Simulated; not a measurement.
# Gd4O4, a composed functional: a self-consistent calculation at fixed positions

Program: an electronic-structure code (development build), plane waves with its own PAW datasets. The cell is disordered. It was generated, and needn't be a real material.

## Input

Lengths are in Å, energies in eV and positions fractional. Keys for the starting density, mixing and convergence are left out.

```yaml
crystal:
  lattice:
    - [4.964426, -0.827561, -0.533432]
    - [-0.002128, 6.092172, 0.31748]
    - [-1.34951, 0.862471, 5.690358]
  atoms:
    - { symbol: Gd, position: [0.852531, 0.964989, 0.244198] }
    - { symbol: Gd, position: [0.103065, 0.470323, 0.413125] }
    - { symbol: Gd, position: [0.327108, 0.293911, 0.014194] }
    - { symbol: Gd, position: [0.611249, 0.126169, 0.639502] }
    - { symbol: O, position: [0.562165, 0.584487, 0.305573] }
    - { symbol: O, position: [0.994753, 0.870707, 0.899444] }
    - { symbol: O, position: [0.316666, 0.755405, 0.076068] }
    - { symbol: O, position: [0.515664, 0.734713, 0.886054] }
kpoints:
  mp_grid: { grid: [4, 3, 4], shift: [0.0, 0.0, 0.5] }
magnetization:
  spin_polarized: false
scf:
  occupations: { method: fermi_dirac }
  lower_state_search: standard
hamiltonian:
  pseudopotentials: { kind: paw }
  xc: { exchange: r2scan, correlation: pbe }
basis:
  ecutwfc: 500
```

## Result

- Free energy: -39616.5512 eV per cell, -4952.0689 eV per atom (its zero depends on the PAW datasets)
- Energy extrapolated to zero smearing: -39616.3502 eV per cell
- Valence electrons: 96
- k-points at the start of the run: 24
- Spin: not polarised

Electrons near each atom are the smooth valence density's integral over a sphere (radii in Å: Gd 1.40, O 0.95). The spheres may overlap, only waves up to 11 Å⁻¹ are summed, and the values aren't ionic charges.

| Atom | Electrons |
|---|---|
| Gd 1 | 15.86 |
| Gd 2 | 15.86 |
| Gd 3 | 15.87 |
| Gd 4 | 15.87 |
| O 5 | 5.58 |
| O 6 | 5.48 |
| O 7 | 5.39 |
| O 8 | 5.44 |

Long-wave Fourier components of the smooth valence density, as its integral over the cell times exp(-iG·r), in electrons:

| h k l | d, Å | Re | Im |
|---|---|---|---|
| 0 1 0 | 5.946 | 5.14 | -7.05 |
| 0 0 1 | 5.478 | 4.85 | -13.3 |
| 1 0 0 | 4.714 | -4.74 | -2.53 |
| 0 1 1 | 4.364 | 13.2 | 13.6 |
| 1 0 -1 | 4.344 | -6.45 | 1.46 |
| 1 -1 -1 | 3.942 | 11.7 | 8.49 |
| 1 -1 0 | 3.908 | 6.23 | 17.7 |
| 0 1 -1 | 3.761 | -0.26 | -0.94 |
| 1 1 0 | 3.511 | -4.83 | 28.8 |
| 1 1 -1 | 3.191 | 4.93 | -2.30 |
| 1 0 1 | 3.106 | -8.15 | -24.0 |
| 0 2 0 | 2.973 | 3.17 | 2.93 |
| 1 0 -2 | 2.799 | -8.54 | -37.2 |
| 0 2 1 | 2.792 | -14.7 | -2.91 |

This state isn't known to be the ground state.
